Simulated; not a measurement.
# F3Se2Co2La2, a composed functional: a self-consistent calculation at fixed positions

Program: an electronic-structure code (development build), plane waves with its own PAW datasets. The cell is a known structure type with other elements put in, at an estimated volume. It was generated, and needn't be a real material.

## Input

Lengths are in Å, energies in eV and positions fractional. Keys for the starting density, mixing and convergence are left out.

```yaml
crystal:
  lattice:
    - [0.0, 4.176634, 0.0]
    - [4.176695, 0.0, 0.0]
    - [2.088348, 2.088317, -9.451624]
  atoms:
    - { symbol: F, position: [0.25, 0.75, 0.5] }
    - { symbol: F, position: [0.75, 0.25, 0.5] }
    - { symbol: F, position: [0.5, 0.5, 0.0] }
    - { symbol: Se, position: [0.09533, 0.09533, 0.80934] }
    - { symbol: Se, position: [0.90467, 0.90467, 0.19066] }
    - { symbol: Co, position: [0.0, 0.5, 0.0] }
    - { symbol: Co, position: [0.5, 0.0, 0.0] }
    - { symbol: La, position: [0.6837, 0.6837, 0.6326] }
    - { symbol: La, position: [0.3163, 0.3163, 0.3674] }
kpoints:
  mp_grid: { grid: [5, 5, 2], shift: [0.0, 0.0, 0.0] }
magnetization:
  spin_polarized: false
scf:
  occupations: { method: fermi_dirac, width: 0.0152 }
  lower_state_search: "off"
hamiltonian:
  pseudopotentials: { kind: paw }
  xc: { exchange: r2scan, correlation: pbesol }
basis:
  ecutwfc: 500
```

## Result

- Free energy: -36229.6721 eV per cell, -4025.5191 eV per atom (its zero depends on the PAW datasets)
- Energy extrapolated to zero smearing: -36229.6632 eV per cell
- Valence electrons: 109
- k-points at the start of the run: 26
- Spin: not polarised

Electrons near each atom are the smooth valence density's integral over a sphere (radii in Å: F 0.96, Se 1.40, Co 1.39, La 1.40). The spheres may overlap, only waves up to 11 Å⁻¹ are summed, and the values aren't ionic charges.

| Atom | Electrons |
|---|---|
| F 1 | 6.81 |
| F 2 | 6.81 |
| F 3 | 6.76 |
| Se 4 | 15.07 |
| Se 5 | 15.07 |
| Co 6 | 16.31 |
| Co 7 | 16.31 |
| La 8 | 8.15 |
| La 9 | 8.15 |

Long-wave Fourier components of the smooth valence density, as its integral over the cell times exp(-iG·r), in electrons:

| h k l | d, Å | Re | Im |
|---|---|---|---|
| 0 0 1 | 9.452 | 24.3 | 0.00 |
| 0 0 2 | 4.726 | 27.3 | 0.00 |
| 0 1 0 | 4.078 | 10.4 | 0.00 |
| 0 1 1 | 4.078 | 10.4 | 0.00 |
| 1 0 0 | 4.078 | 10.4 | 0.00 |
| 1 0 1 | 4.078 | 10.4 | 0.00 |
| 0 1 2 | 3.481 | -1.79 | 0.00 |
| 0 1 -1 | 3.481 | -1.79 | 0.00 |
| 1 0 2 | 3.481 | -1.79 | 0.00 |
| 1 0 -1 | 3.481 | -1.79 | 0.00 |
| 0 0 3 | 3.151 | 6.96 | 0.00 |
| 1 1 1 | 2.953 | -1.27 | 0.00 |
| 1 -1 0 | 2.953 | -1.28 | 0.00 |
| 1 1 0 | 2.819 | -5.99 | 0.00 |

This state isn't known to be the ground state.
